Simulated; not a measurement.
# Ho2Se4C4, PBE: a self-consistent calculation at fixed positions

Program: an electronic-structure code (development build), plane waves with its own PAW datasets. The cell is a known structure type with other elements put in, then strained and with its atoms displaced. It was generated, and needn't be a real material.

## Input

Lengths are in Å, energies in eV and positions fractional. Keys for the starting density, mixing and convergence are left out.

```yaml
crystal:
  lattice:
    - [6.327146, 0.137579, -0.063971]
    - [0.137579, 6.529067, -0.124638]
    - [-0.042584, -0.082969, 4.161511]
  atoms:
    - { symbol: Ho, position: [0.035135, 0.002623, 0.968947] }
    - { symbol: Ho, position: [0.506555, 0.480387, 0.013279] }
    - { symbol: Se, position: [0.37358, 0.861508, 0.509563] }
    - { symbol: Se, position: [0.1514, 0.348588, 0.518752] }
    - { symbol: Se, position: [0.642849, 0.145532, 0.478118] }
    - { symbol: Se, position: [0.870892, 0.626183, 0.507708] }
    - { symbol: C, position: [0.164332, 0.66297, 0.481939] }
    - { symbol: C, position: [0.329895, 0.164088, 0.482347] }
    - { symbol: C, position: [0.842069, 0.300606, 0.461869] }
    - { symbol: C, position: [0.662154, 0.846735, 0.544071] }
kpoints:
  mp_grid: { grid: [3, 3, 4], shift: [0.5, 0.0, 0.5] }
magnetization:
  spin_polarized: false
scf:
  occupations: { method: fermi_dirac }
  lower_state_search: "off"
hamiltonian:
  pseudopotentials: { kind: paw }
  xc: pbe
basis:
  ecutwfc: 420
```

## Result

- Free energy: -45497.1780 eV per cell, -4549.7178 eV per atom (its zero depends on the PAW datasets)
- Energy extrapolated to zero smearing: -45496.5013 eV per cell
- Valence electrons: 122
- k-points at the start of the run: 18
- Spin: not polarised

Electrons near each atom are the smooth valence density's integral over a sphere (radii in Å: Ho 1.40, Se 1.40, C 1.06). The spheres may overlap, only waves up to 11 Å⁻¹ are summed, and the values aren't ionic charges.

| Atom | Electrons |
|---|---|
| Ho 1 | 18.92 |
| Ho 2 | 18.92 |
| Se 3 | 15.92 |
| Se 4 | 16.17 |
| Se 5 | 16.16 |
| Se 6 | 15.67 |
| C 7 | 3.90 |
| C 8 | 4.31 |
| C 9 | 4.14 |
| C 10 | 3.99 |

Long-wave Fourier components of the smooth valence density, as its integral over the cell times exp(-iG·r), in electrons:

| h k l | d, Å | Re | Im |
|---|---|---|---|
| 0 1 0 | 6.521 | 0.62 | -4.96 |
| 1 0 0 | 6.322 | -1.01 | -3.76 |
| 1 1 0 | 4.638 | 8.27 | -2.82 |
| 1 -1 0 | 4.446 | 7.90 | -5.09 |
| 0 0 1 | 4.159 | -30.6 | 2.37 |
| 0 1 -1 | 3.569 | 2.06 | -3.32 |
| 1 0 -1 | 3.505 | -2.68 | -7.13 |
| 0 1 1 | 3.447 | -2.85 | 2.80 |
| 1 0 1 | 3.444 | 2.45 | 2.94 |
| 0 2 0 | 3.260 | 14.3 | 2.01 |
| 1 1 -1 | 3.162 | 45.4 | -0.23 |
| 2 0 0 | 3.161 | 15.1 | -6.35 |
| 1 -1 1 | 3.057 | 45.9 | -1.85 |
| 1 1 1 | 3.034 | 49.3 | -3.37 |

This state isn't known to be the ground state.
